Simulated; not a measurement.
# Be6Te6, revPBE: a self-consistent calculation at fixed positions

Program: an electronic-structure code (development build), plane waves with its own PAW datasets. The cell is a slab in vacuum. It was generated, and needn't be a real material.

## Input

Lengths are in Å, energies in eV and positions fractional. Keys for the starting density, mixing and convergence are left out.

```yaml
crystal:
  lattice:
    - [3.957784, 0.0, 0.0]
    - [1.918455, 3.446383, 0.0]
    - [0.0, 0.0, 34.04202026]
  atoms:
    - { symbol: Be, position: [0.173488, 0.151584, 0.24969141] }
    - { symbol: Be, position: [0.469941, 0.474399, 0.33494786] }
    - { symbol: Be, position: [0.823114, 0.814052, 0.43656032] }
    - { symbol: Be, position: [0.149644, 0.068738, 0.51898806] }
    - { symbol: Be, position: [0.477532, 0.440304, 0.63813731] }
    - { symbol: Be, position: [0.78466, 0.727406, 0.73025869] }
    - { symbol: Te, position: [0.490329, 0.490532, 0.27142536] }
    - { symbol: Te, position: [0.740696, 0.821027, 0.36138927] }
    - { symbol: Te, position: [0.078676, 0.17239, 0.46797849] }
    - { symbol: Te, position: [0.514986, 0.425614, 0.56011713] }
    - { symbol: Te, position: [0.798003, 0.79991, 0.65430254] }
    - { symbol: Te, position: [0.102982, 0.150336, 0.75030859] }
kpoints:
  mp_grid: { grid: [5, 5, 1], shift: [0.5, 0.5, 0.0] }
magnetization:
  spin_polarized: false
scf:
  occupations: { method: fermi_dirac }
  lower_state_search: "off"
hamiltonian:
  pseudopotentials: { kind: paw }
  xc: revpbe
efield:
  axis: 3
  dipole_correction: true
basis:
  ecutwfc: 420
```

## Result

- Free energy: -42475.8287 eV per cell, -3539.6524 eV per atom (its zero depends on the PAW datasets)
- Energy extrapolated to zero smearing: -42475.7419 eV per cell
- Valence electrons: 108
- k-points at the start of the run: 13
- Spin: not polarised

Electrons near each atom are the smooth valence density's integral over a sphere (radii in Å: Be 1.31, Te 1.40). The spheres may overlap, only waves up to 11 Å⁻¹ are summed, and the values aren't ionic charges.

| Atom | Electrons |
|---|---|
| Be 1 | 1.78 |
| Be 2 | 2.19 |
| Be 3 | 1.71 |
| Be 4 | 2.82 |
| Be 5 | 1.99 |
| Be 6 | 2.03 |
| Te 7 | 14.37 |
| Te 8 | 14.26 |
| Te 9 | 14.56 |
| Te 10 | 14.09 |
| Te 11 | 14.31 |
| Te 12 | 14.27 |

Long-wave Fourier components of the smooth valence density, as its integral over the cell times exp(-iG·r), in electrons:

| h k l | d, Å | Re | Im |
|---|---|---|---|
| 0 0 1 | 34.042 | -58.1 | 3.07 |
| 0 0 2 | 17.021 | -15.1 | 0.67 |
| 0 0 3 | 11.347 | 16.6 | -0.28 |
| 0 0 4 | 8.511 | 15.9 | -6.09 |
| 0 0 5 | 6.808 | -10.5 | 3.10 |
| 0 0 6 | 5.674 | -8.23 | 6.53 |
| 0 0 7 | 4.863 | -5.05 | -3.51 |
| 0 0 8 | 4.255 | 17.2 | -4.22 |
| 0 0 9 | 3.782 | 12.0 | -9.01 |
| 1 0 0 | 3.458 | -0.96 | 9.40 |
| 0 1 0 | 3.446 | -1.12 | -3.64 |
| 1 0 1 | 3.440 | 3.78 | 7.74 |
| 1 0 -1 | 3.440 | -2.23 | -24.3 |
| 0 1 1 | 3.429 | 6.28 | 12.6 |

This state isn't known to be the ground state.
